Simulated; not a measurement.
# O6Sr2CuTiEu, r2SCAN: a self-consistent calculation at fixed positions

Program: an electronic-structure code (development build), plane waves with its own PAW datasets. The cell is a stack of two films. It was generated, and needn't be a real material.

## Input

Lengths are in Å, energies in eV and positions fractional. Keys for the starting density, mixing and convergence are left out.

```yaml
crystal:
  lattice:
    - [3.784874, 0.003505, -0.001187]
    - [0.003701, 3.988922, 0.000527]
    - [-0.003465, 0.001456, 11.045165]
  atoms:
    - { symbol: O, position: [0.197415, 0.124508, 0.281632] }
    - { symbol: Sr, position: [0.705481, 0.131405, 0.114023] }
    - { symbol: Sr, position: [0.70191, 0.119838, 0.441995] }
    - { symbol: Cu, position: [0.197137, 0.614976, 0.283428], spin: 1.0 }
    - { symbol: O, position: [0.220812, 0.633018, 0.452722] }
    - { symbol: O, position: [0.212177, 0.629381, 0.093618] }
    - { symbol: Ti, position: [0.404356, 0.939555, 0.898788], spin: -1.0 }
    - { symbol: O, position: [0.41918, 0.978006, 0.697493] }
    - { symbol: O, position: [0.938629, 0.945509, 0.893742] }
    - { symbol: O, position: [0.41882, 0.457629, 0.888574] }
    - { symbol: Eu, position: [0.903956, 0.444713, 0.702641], spin: -7.0 }
kpoints:
  mp_grid: { grid: [5, 5, 2], shift: [0.0, 0.0, 0.0] }
magnetization:
  spin_polarized: true
scf:
  occupations: { method: fermi_dirac }
hamiltonian:
  pseudopotentials: { kind: paw }
  xc: r2scan
basis:
  ecutwfc: 500
```

## Result

- Free energy: -28447.7640 eV per cell, -2586.1604 eV per atom (its zero depends on the PAW datasets)
- Energy extrapolated to zero smearing: -28447.7009 eV per cell
- Valence electrons: 104
- k-points at the start of the run: 26
- Spin: collinear
- Total spin moment of the cell: about -6.8 μB

Electrons near each atom are the smooth valence density's integral over a sphere (radii in Å: O 0.95, Sr 1.40, Cu 1.40, Ti 1.40, Eu 1.40). The spheres may overlap, only waves up to 11 Å⁻¹ are summed, and the values aren't ionic charges. The spin moments are the program's own, from other spheres that don't overlap.

| Atom | Electrons | Spin moment, μB |
|---|---|---|
| O 1 | 5.68 | 0.00 |
| Sr 2 | 8.05 | 0.00 |
| Sr 3 | 8.04 | 0.00 |
| Cu 4 | 19.04 | 0.01 |
| O 5 | 5.62 | 0.01 |
| O 6 | 5.56 | 0.00 |
| Ti 7 | 11.74 | -0.05 |
| O 8 | 5.58 | 0.06 |
| O 9 | 5.79 | 0.01 |
| O 10 | 5.69 | 0.02 |
| Eu 11 | 14.68 | -6.66 |

Long-wave Fourier components of the smooth valence density, as its integral over the cell times exp(-iG·r), in electrons:

| h k l | d, Å | Re | Im |
|---|---|---|---|
| 0 0 1 | 11.045 | 4.29 | -3.14 |
| 0 0 2 | 5.523 | -18.2 | 14.0 |
| 0 1 0 | 3.989 | -5.05 | 6.20 |
| 1 0 0 | 3.785 | 4.04 | -20.0 |
| 0 1 1 | 3.752 | 15.4 | 7.88 |
| 0 1 -1 | 3.751 | 2.09 | -3.55 |
| 0 0 3 | 3.682 | 7.74 | 4.68 |
| 1 0 -1 | 3.581 | 11.3 | 3.92 |
| 1 0 1 | 3.580 | -25.5 | -6.49 |
| 0 1 2 | 3.234 | 5.59 | 4.79 |
| 0 1 -2 | 3.233 | 20.4 | -7.38 |
| 1 0 -2 | 3.123 | -24.5 | 16.5 |
| 1 0 2 | 3.121 | 2.64 | 5.86 |
| 0 0 4 | 2.761 | -1.76 | 10.4 |

This state isn't known to be the ground state.
